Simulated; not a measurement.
# Ba2CaTeO6, r2SCAN with spin-orbit coupling: a self-consistent calculation at fixed positions

Program: an electronic-structure code (development build), plane waves with its own PAW datasets. The cell matches entry 2311579 of the Crystallography Open Database, at 1.009 times its volume per atom.

## Input

Lengths are in Å, energies in eV and positions fractional. Keys for the starting density, mixing and convergence are left out.

```yaml
crystal:
  lattice:
    - [0.0, 4.189488, 4.189488]
    - [4.189488, 0.0, 4.189488]
    - [4.189488, 4.189488, 0.0]
  atoms:
    - { symbol: Ba, position: [0.25, 0.25, 0.25] }
    - { symbol: Ba, position: [0.75, 0.75, 0.75] }
    - { symbol: Ca, position: [0.0, 0.0, 0.0] }
    - { symbol: Te, position: [0.5, 0.5, 0.5] }
    - { symbol: O, position: [0.731, 0.269, 0.269] }
    - { symbol: O, position: [0.269, 0.731, 0.269] }
    - { symbol: O, position: [0.269, 0.731, 0.731] }
    - { symbol: O, position: [0.731, 0.269, 0.731] }
    - { symbol: O, position: [0.269, 0.269, 0.731] }
    - { symbol: O, position: [0.731, 0.731, 0.269] }
kpoints:
  mp_grid: { grid: [4, 4, 4], shift: [0.0, 0.0, 0.0] }
magnetization:
  noncollinear: true
  spin_orbit: true
scf:
  occupations: { method: fermi_dirac }
hamiltonian:
  pseudopotentials: { kind: paw_fr }
  xc: r2scan
total_charge: 2
basis:
  ecutwfc: 500
```

## Result

- Free energy: -24145.5554 eV per cell, -2414.5555 eV per atom (its zero depends on the PAW datasets)
- Energy extrapolated to zero smearing: -24145.4168 eV per cell
- Valence electrons: 80
- k-points at the start of the run: 8
- Spin: spinor wavefunctions, with every site's spin moment under 0.01 μB

Electrons near each atom are the smooth valence density's integral over a sphere (radii in Å: Ba 1.40, Ca 1.40, Te 1.40, O 0.95). The spheres may overlap, only waves up to 11 Å⁻¹ are summed, and the values aren't ionic charges.

| Atom | Electrons |
|---|---|
| Ba 1 | 7.27 |
| Ba 2 | 7.27 |
| Ca 3 | 8.69 |
| Te 4 | 15.16 |
| O 5 | 5.64 |
| O 6 | 5.64 |
| O 7 | 5.64 |
| O 8 | 5.64 |
| O 9 | 5.64 |
| O 10 | 5.64 |

Long-wave Fourier components of the smooth valence density, as its integral over the cell times exp(-iG·r), in electrons:

| h k l | d, Å | Re | Im |
|---|---|---|---|
| 0 0 1 | 4.838 | -8.52 | 0.00 |
| 0 1 0 | 4.838 | -8.52 | 0.00 |
| 1 0 0 | 4.838 | -8.52 | 0.00 |
| 1 1 1 | 4.838 | -8.52 | 0.00 |
| 0 1 1 | 4.189 | 18.3 | 0.00 |
| 1 0 1 | 4.189 | 18.3 | 0.00 |
| 1 1 0 | 4.189 | 18.3 | 0.00 |
| 1 2 1 | 2.962 | 12.9 | 0.00 |
| 2 1 1 | 2.962 | 12.9 | 0.00 |
| 0 1 -1 | 2.962 | 12.9 | 0.00 |
| 1 0 -1 | 2.962 | 12.9 | 0.00 |
| 1 1 2 | 2.962 | 12.9 | 0.00 |
| 1 -1 0 | 2.962 | 12.9 | 0.00 |
| 0 1 2 | 2.526 | -2.11 | 0.00 |

A later search on this cell and these settings reached a state 18 meV per atom lower, so the state above isn't the ground state.
